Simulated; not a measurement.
# Br6Cl2, a composed functional: a self-consistent calculation at fixed positions

Program: an electronic-structure code (development build), plane waves with its own PAW datasets. The cell is a known structure type with other elements put in, then strained and with its atoms displaced. It was generated, and needn't be a real material.

## Input

Lengths are in Å, energies in eV and positions fractional. Keys for the starting density, mixing and convergence are left out.

```yaml
crystal:
  lattice:
    - [3.229315, 4.462774, 0.062445]
    - [3.308271, -4.520221, 0.02682]
    - [-0.11125, -0.032303, -7.929012]
  atoms:
    - { symbol: Br, position: [0.125206, 0.877646, 0.029413] }
    - { symbol: Br, position: [0.88142, 0.118581, 0.535318] }
    - { symbol: Br, position: [0.562083, 0.430136, 0.787891] }
    - { symbol: Br, position: [0.439482, 0.568086, 0.27848] }
    - { symbol: Br, position: [0.229096, 0.759759, 0.696452] }
    - { symbol: Br, position: [0.760827, 0.256174, 0.194716] }
    - { symbol: Cl, position: [0.337281, 0.66734, 0.926816] }
    - { symbol: Cl, position: [0.660989, 0.33469, 0.425603] }
kpoints:
  mp_grid: { grid: [4, 4, 3], shift: [0.5, 0.5, 0.0] }
magnetization:
  spin_polarized: false
scf:
  occupations: { method: fermi_dirac, width: 0.1233 }
  lower_state_search: "off"
hamiltonian:
  pseudopotentials: { kind: paw }
  xc: { exchange: { b88: 0.3, rpw86: 0.7 }, correlation: lyp }
total_charge: 2
basis:
  ecutwfc: 420
```

## Result

- Free energy: -19048.7232 eV per cell, -2381.0904 eV per atom (its zero depends on the PAW datasets)
- Energy extrapolated to zero smearing: -19048.5007 eV per cell
- Valence electrons: 54
- k-points at the start of the run: 24
- Spin: not polarised

Electrons near each atom are the smooth valence density's integral over a sphere (radii in Å: Br 1.40, Cl 1.28). The spheres may overlap, only waves up to 11 Å⁻¹ are summed, and the values aren't ionic charges.

| Atom | Electrons |
|---|---|
| Br 1 | 6.08 |
| Br 2 | 5.98 |
| Br 3 | 5.87 |
| Br 4 | 5.87 |
| Br 5 | 6.08 |
| Br 6 | 6.11 |
| Cl 7 | 6.51 |
| Cl 8 | 6.47 |

Long-wave Fourier components of the smooth valence density, as its integral over the cell times exp(-iG·r), in electrons:

| h k l | d, Å | Re | Im |
|---|---|---|---|
| 0 0 1 | 7.926 | 0.46 | 0.14 |
| 0 1 0 | 5.329 | -7.23 | 0.06 |
| 1 0 0 | 5.240 | -6.81 | -0.10 |
| 1 -1 0 | 4.491 | -6.72 | -0.85 |
| 0 1 -1 | 4.459 | 6.72 | 9.19 |
| 1 0 -1 | 4.427 | -7.78 | -10.3 |
| 0 1 1 | 4.387 | -7.43 | 10.4 |
| 1 0 1 | 4.318 | 6.82 | -9.15 |
| 0 0 2 | 3.963 | -1.11 | 2.20 |
| 1 -1 -1 | 3.921 | -1.75 | -2.09 |
| 1 -1 1 | 3.893 | 1.23 | -2.10 |
| 1 1 0 | 3.268 | 25.8 | -0.17 |
| 0 1 -2 | 3.208 | 6.97 | 6.95 |
| 1 0 -2 | 3.203 | 6.44 | 7.19 |

This state isn't known to be the ground state.
